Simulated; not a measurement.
# SSnCl6, r2SCAN: a self-consistent calculation at fixed positions

Program: an electronic-structure code (development build), plane waves with its own PAW datasets. The cell is a known structure type with other elements put in, then strained and with its atoms displaced. It was generated, and needn't be a real material.

## Input

Lengths are in Å, energies in eV and positions fractional. Keys for the starting density, mixing and convergence are left out.

```yaml
crystal:
  lattice:
    - [3.135792, 5.55857, 0.062559]
    - [-3.17122, 5.579025, 0.038092]
    - [-3.137624, 1.918235, 5.764592]
  atoms:
    - { symbol: S, position: [0.511737, 0.985085, 0.508065] }
    - { symbol: Sn, position: [0.00774, 0.974102, 0.029669] }
    - { symbol: Cl, position: [0.438543, 0.570433, 0.241357] }
    - { symbol: Cl, position: [0.024759, 0.191483, 0.251018] }
    - { symbol: Cl, position: [0.819511, 0.789792, 0.236057] }
    - { symbol: Cl, position: [0.596602, 0.456928, 0.742697] }
    - { symbol: Cl, position: [0.988718, 0.822973, 0.762516] }
    - { symbol: Cl, position: [0.181001, 0.246855, 0.725632] }
kpoints:
  mp_grid: { grid: [4, 4, 3], shift: [0.0, 0.5, 0.0] }
magnetization:
  spin_polarized: false
scf:
  occupations: { method: fermi_dirac }
  lower_state_search: "off"
hamiltonian:
  pseudopotentials: { kind: paw }
  xc: r2scan
basis:
  ecutwfc: 500
```

## Result

- Free energy: -13447.4404 eV per cell, -1680.9300 eV per atom (its zero depends on the PAW datasets)
- Energy extrapolated to zero smearing: -13447.2723 eV per cell
- Valence electrons: 62
- k-points at the start of the run: 24
- Spin: not polarised

Electrons near each atom are the smooth valence density's integral over a sphere (radii in Å: S 1.32, Sn 1.40, Cl 1.28). The spheres may overlap, only waves up to 11 Å⁻¹ are summed, and the values aren't ionic charges.

| Atom | Electrons |
|---|---|
| S 1 | 4.62 |
| Sn 2 | 12.35 |
| Cl 3 | 6.18 |
| Cl 4 | 6.12 |
| Cl 5 | 6.33 |
| Cl 6 | 6.09 |
| Cl 7 | 6.14 |
| Cl 8 | 6.08 |

Long-wave Fourier components of the smooth valence density, as its integral over the cell times exp(-iG·r), in electrons:

| h k l | d, Å | Re | Im |
|---|---|---|---|
| 0 0 1 | 5.759 | 6.88 | -1.93 |
| 1 1 0 | 5.272 | 11.5 | -0.15 |
| 0 1 1 | 5.247 | 11.5 | 0.41 |
| 1 0 0 | 5.241 | 12.8 | 0.32 |
| 1 1 1 | 4.719 | 12.1 | 0.17 |
| 0 1 0 | 4.637 | 10.2 | 2.57 |
| 1 0 -1 | 4.591 | 11.2 | 1.70 |
| 1 0 1 | 3.417 | 14.0 | -1.26 |
| 0 1 2 | 3.401 | 13.6 | -1.48 |
| 1 1 -1 | 3.383 | 13.8 | 3.74 |
| 1 2 1 | 3.208 | 2.04 | 2.15 |
| 2 1 0 | 3.190 | 0.38 | 2.78 |
| 1 -1 -1 | 3.153 | 1.13 | -0.40 |
| 1 1 2 | 2.960 | 1.58 | -0.14 |

This state isn't known to be the ground state.
